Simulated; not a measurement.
# Sb4Zr4Pd4, r2SCAN: a self-consistent calculation at fixed positions

Program: an electronic-structure code (development build), plane waves with its own PAW datasets. The cell matches entry 1526315 of the Crystallography Open Database, at 1.013 times its volume per atom.

## Input

Lengths are in Å, energies in eV and positions fractional. Keys for the starting density, mixing and convergence are left out.

```yaml
crystal:
  lattice:
    - [6.842862, 0.0, 0.0]
    - [0.0, 4.307167, 0.0]
    - [0.0, 0.0, 7.903335]
  atoms:
    - { symbol: Sb, position: [0.2584, 0.25, 0.109] }
    - { symbol: Sb, position: [0.2416, 0.75, 0.609] }
    - { symbol: Sb, position: [0.7584, 0.25, 0.391] }
    - { symbol: Sb, position: [0.7416, 0.75, 0.891] }
    - { symbol: Zr, position: [0.5201, 0.25, 0.6983] }
    - { symbol: Zr, position: [0.9799, 0.75, 0.1983] }
    - { symbol: Zr, position: [0.0201, 0.25, 0.8017] }
    - { symbol: Zr, position: [0.4799, 0.75, 0.3017] }
    - { symbol: Pd, position: [0.6549, 0.25, 0.068] }
    - { symbol: Pd, position: [0.8451, 0.75, 0.568] }
    - { symbol: Pd, position: [0.1549, 0.25, 0.432] }
    - { symbol: Pd, position: [0.3451, 0.75, 0.932] }
kpoints:
  mp_grid: { grid: [3, 4, 3], shift: [0.0, 0.5, 0.5] }
magnetization:
  spin_polarized: false
scf:
  occupations: { method: fermi_dirac }
  lower_state_search: "off"
hamiltonian:
  pseudopotentials: { kind: paw }
  xc: r2scan
basis:
  ecutwfc: 500
```

## Result

- Free energy: -70729.2987 eV per cell, -5894.1082 eV per atom (its zero depends on the PAW datasets)
- Energy extrapolated to zero smearing: -70729.2025 eV per cell
- Valence electrons: 180
- k-points at the start of the run: 8
- Spin: not polarised

Electrons near each atom are the smooth valence density's integral over a sphere (radii in Å: Sb 1.40, Zr 1.40, Pd 1.40). The spheres may overlap, only waves up to 11 Å⁻¹ are summed, and the values aren't ionic charges.

| Atom | Electrons |
|---|---|
| Sb 1 | 13.44 |
| Sb 2 | 13.44 |
| Sb 3 | 13.44 |
| Sb 4 | 13.44 |
| Zr 5 | 9.94 |
| Zr 6 | 9.94 |
| Zr 7 | 9.94 |
| Zr 8 | 9.94 |
| Pd 9 | 17.52 |
| Pd 10 | 17.52 |
| Pd 11 | 17.52 |
| Pd 12 | 17.52 |

Long-wave Fourier components of the smooth valence density, as its integral over the cell times exp(-iG·r), in electrons:

| h k l | d, Å | Re | Im |
|---|---|---|---|
| 1 0 1 | 5.173 | -21.9 | 0.00 |
| 1 0 -1 | 5.173 | -21.9 | 0.00 |
| 0 0 2 | 3.952 | 20.6 | 0.00 |
| 0 1 1 | 3.782 | -21.0 | 0.00 |
| 0 1 -1 | 3.782 | 21.0 | 0.00 |
| 1 0 2 | 3.422 | -4.36 | 0.00 |
| 1 0 -2 | 3.422 | 4.36 | 0.00 |
| 2 0 0 | 3.421 | -31.9 | 0.00 |
| 1 1 1 | 3.310 | 7.04 | 0.00 |
| 1 1 -1 | 3.310 | 7.04 | 0.00 |
| 1 -1 1 | 3.310 | -7.04 | 0.00 |
| 1 -1 -1 | 3.310 | -7.04 | 0.00 |
| 2 0 1 | 3.140 | -10.4 | 0.00 |
| 2 0 -1 | 3.140 | 10.4 | 0.00 |

This state isn't known to be the ground state.
